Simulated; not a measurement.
# Ga2Se4Tl2, r2SCAN: a self-consistent calculation at fixed positions

Program: an electronic-structure code (development build), plane waves with its own PAW datasets. The cell is a known structure type with other elements put in, at an estimated volume, with no exact symmetry. It was generated, and needn't be a real material.

## Input

Lengths are in Å, energies in eV and positions fractional. Keys for the starting density, mixing and convergence are left out.

```yaml
crystal:
  lattice:
    - [0.1019628, -0.0388425, 6.5857701]
    - [4.18021461, -4.05724402, 3.37932618]
    - [3.95077977, 3.92977198, -3.25413503]
  atoms:
    - { symbol: Ga, position: [0.762552, 0.494124, 0.507892] }
    - { symbol: Ga, position: [0.25624, 0.498831, 0.501479] }
    - { symbol: Se, position: [0.680623, 0.49561, 0.845233] }
    - { symbol: Se, position: [0.172378, 0.155193, 0.502586] }
    - { symbol: Se, position: [0.319119, 0.507314, 0.157711] }
    - { symbol: Se, position: [0.828951, 0.835845, 0.499958] }
    - { symbol: Tl, position: [0.238654, 0.009553, 0.992631] }
    - { symbol: Tl, position: [0.75856, 0.995787, 0.998159] }
kpoints:
  mp_grid: { grid: [4, 3, 3], shift: [0.0, 0.0, 0.0] }
magnetization:
  spin_polarized: false
scf:
  occupations: { method: tetrahedron }
  lower_state_search: "off"
hamiltonian:
  pseudopotentials: { kind: paw }
  xc: r2scan
basis:
  ecutwfc: 500
```

## Result

- Free energy: -52415.2162 eV per cell, -6551.9020 eV per atom (its zero depends on the PAW datasets)
- Valence electrons: 116
- k-points at the start of the run: 19
- Spin: not polarised

Electrons near each atom are the smooth valence density's integral over a sphere (radii in Å: Ga 1.40, Se 1.40, Tl 1.40). The spheres may overlap, only waves up to 11 Å⁻¹ are summed, and the values aren't ionic charges.

| Atom | Electrons |
|---|---|
| Ga 1 | 11.89 |
| Ga 2 | 11.87 |
| Se 3 | 15.01 |
| Se 4 | 14.99 |
| Se 5 | 15.00 |
| Se 6 | 15.00 |
| Tl 7 | 11.15 |
| Tl 8 | 11.14 |

Long-wave Fourier components of the smooth valence density, as its integral over the cell times exp(-iG·r), in electrons:

| h k l | d, Å | Re | Im |
|---|---|---|---|
| 0 1 0 | 5.772 | -14.8 | -0.16 |
| 0 0 1 | 5.593 | -14.3 | 1.34 |
| 1 1 0 | 5.193 | -0.68 | -0.43 |
| 1 1 -1 | 5.097 | -0.47 | 0.42 |
| 1 0 0 | 5.042 | 3.09 | -0.08 |
| 1 0 -1 | 5.040 | 2.02 | 0.07 |
| 0 1 1 | 4.062 | 11.5 | 0.04 |
| 0 1 -1 | 3.972 | 9.39 | -0.26 |
| 2 1 -1 | 3.292 | 12.4 | 2.37 |
| 1 2 0 | 3.247 | -34.6 | -0.98 |
| 1 2 -1 | 3.200 | 33.0 | 1.32 |
| 1 1 1 | 3.169 | 34.7 | -0.23 |
| 1 -1 -1 | 3.158 | -33.4 | 0.28 |
| 1 -1 0 | 3.137 | 32.0 | -0.55 |

This state isn't known to be the ground state.
